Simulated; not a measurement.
# Nb2Si2S2, LDA: a self-consistent calculation at fixed positions

Program: an electronic-structure code (development build), plane waves with its own PAW datasets. The cell is a known structure type with other elements put in, at an estimated volume. It was generated, and needn't be a real material.

## Input

Lengths are in Å, energies in eV and positions fractional. Keys for the starting density, mixing and convergence are left out.

```yaml
crystal:
  lattice:
    - [0.0, 0.0, 4.64369596]
    - [3.37884212, 0.0, 0.0]
    - [1.68942106, 5.83778927, -2.32184848]
  atoms:
    - { symbol: Nb, position: [0.6232, 0.8768, 0.2464] }
    - { symbol: Nb, position: [0.3768, 0.1232, 0.7536] }
    - { symbol: Si, position: [0.235, 0.5, 0.0] }
    - { symbol: Si, position: [0.765, 0.5, 0.0] }
    - { symbol: S, position: [0.212, 0.788, 0.424] }
    - { symbol: S, position: [0.788, 0.212, 0.576] }
kpoints:
  mp_grid: { grid: [4, 6, 3], shift: [0.0, 0.5, 0.0] }
magnetization:
  spin_polarized: false
scf:
  occupations: { method: fermi_dirac }
  lower_state_search: "off"
hamiltonian:
  pseudopotentials: { kind: paw }
  xc: lda
basis:
  ecutwfc: 420
```

## Result

- Free energy: -11845.5173 eV per cell, -1974.2529 eV per atom (its zero depends on the PAW datasets)
- Energy extrapolated to zero smearing: -11845.4889 eV per cell
- Valence electrons: 46
- k-points at the start of the run: 36
- Spin: not polarised

Electrons near each atom are the smooth valence density's integral over a sphere (radii in Å: Nb 1.40, Si 1.40, S 1.32). The spheres may overlap, only waves up to 11 Å⁻¹ are summed, and the values aren't ionic charges.

| Atom | Electrons |
|---|---|
| Nb 1 | 11.72 |
| Nb 2 | 11.72 |
| Si 3 | 3.98 |
| Si 4 | 3.98 |
| S 5 | 5.47 |
| S 6 | 5.47 |

Long-wave Fourier components of the smooth valence density, as its integral over the cell times exp(-iG·r), in electrons:

| h k l | d, Å | Re | Im |
|---|---|---|---|
| 0 0 1 | 5.838 | -2.21 | 0.00 |
| 1 0 0 | 4.315 | -11.0 | 0.00 |
| 1 0 -1 | 4.315 | -11.0 | 0.00 |
| 0 1 0 | 3.246 | 9.17 | 0.00 |
| 0 1 1 | 3.246 | 9.17 | 0.00 |
| 1 0 1 | 2.983 | 5.95 | 0.00 |
| 1 0 -2 | 2.983 | 5.95 | 0.00 |
| 0 0 2 | 2.919 | -8.19 | 0.00 |
| 1 1 0 | 2.732 | -7.94 | 0.00 |
| 1 -1 -1 | 2.732 | -7.93 | 0.00 |
| 0 1 2 | 2.551 | -11.2 | 0.00 |
| 0 1 -1 | 2.551 | -11.2 | 0.00 |
| 1 1 -1 | 2.474 | -3.45 | 0.00 |
| 1 -1 0 | 2.474 | -3.45 | 0.00 |

This state isn't known to be the ground state.
